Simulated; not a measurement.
# Zr4Ni2, r2SCAN: a self-consistent calculation at fixed positions

Program: an electronic-structure code (development build), plane waves with its own PAW datasets. The cell matches entry 2310220 of the Crystallography Open Database, at 1.049 times its volume per atom.

## Input

Lengths are in Å, energies in eV and positions fractional. Keys for the starting density, mixing and convergence are left out.

```yaml
crystal:
  lattice:
    - [0.0, 0.0, 5.324534]
    - [3.290117, -3.290117, 2.662267]
    - [3.290117, 3.290117, -2.662267]
  atoms:
    - { symbol: Zr, position: [0.6629, 0.5, 0.8258] }
    - { symbol: Zr, position: [0.1629, 0.1742, 0.5] }
    - { symbol: Zr, position: [0.3371, 0.5, 0.1742] }
    - { symbol: Zr, position: [0.8371, 0.8258, 0.5] }
    - { symbol: Ni, position: [0.25, 0.0, 0.0] }
    - { symbol: Ni, position: [0.75, 0.0, 0.0] }
kpoints:
  mp_grid: { grid: [4, 4, 4], shift: [0.0, 0.5, 0.5] }
magnetization:
  spin_polarized: false
scf:
  occupations: { method: fermi_dirac, width: 0.0189 }
  lower_state_search: "off"
hamiltonian:
  pseudopotentials: { kind: paw }
  xc: r2scan
basis:
  ecutwfc: 500
```

## Result

- Free energy: -28472.4477 eV per cell, -4745.4079 eV per atom (its zero depends on the PAW datasets)
- Energy extrapolated to zero smearing: -28472.4434 eV per cell
- Valence electrons: 84
- k-points at the start of the run: 11
- Spin: not polarised

Electrons near each atom are the smooth valence density's integral over a sphere (radii in Å: Zr 1.40, Ni 1.38). The spheres may overlap, only waves up to 11 Å⁻¹ are summed, and the values aren't ionic charges.

| Atom | Electrons |
|---|---|
| Zr 1 | 10.00 |
| Zr 2 | 10.00 |
| Zr 3 | 10.00 |
| Zr 4 | 10.00 |
| Ni 5 | 17.80 |
| Ni 6 | 17.80 |

Long-wave Fourier components of the smooth valence density, as its integral over the cell times exp(-iG·r), in electrons:

| h k l | d, Å | Re | Im |
|---|---|---|---|
| 0 0 1 | 4.653 | 22.4 | 0.00 |
| 0 1 0 | 4.653 | 22.4 | 0.00 |
| 0 1 1 | 3.290 | 16.5 | 0.00 |
| 0 1 -1 | 3.290 | 16.5 | 0.00 |
| 2 1 -1 | 2.662 | -5.56 | 0.00 |
| 1 0 1 | 2.576 | -14.5 | 0.00 |
| 1 0 -2 | 2.576 | 14.5 | 0.00 |
| 1 1 1 | 2.576 | 14.5 | 0.00 |
| 1 1 -2 | 2.576 | -14.5 | 0.00 |
| 1 2 0 | 2.576 | -14.5 | 0.00 |
| 1 2 -1 | 2.576 | 14.5 | 0.00 |
| 1 -1 0 | 2.576 | 14.5 | 0.00 |
| 1 -1 -1 | 2.576 | -14.5 | 0.00 |
| 0 0 2 | 2.326 | 26.8 | 0.00 |

This state isn't known to be the ground state.
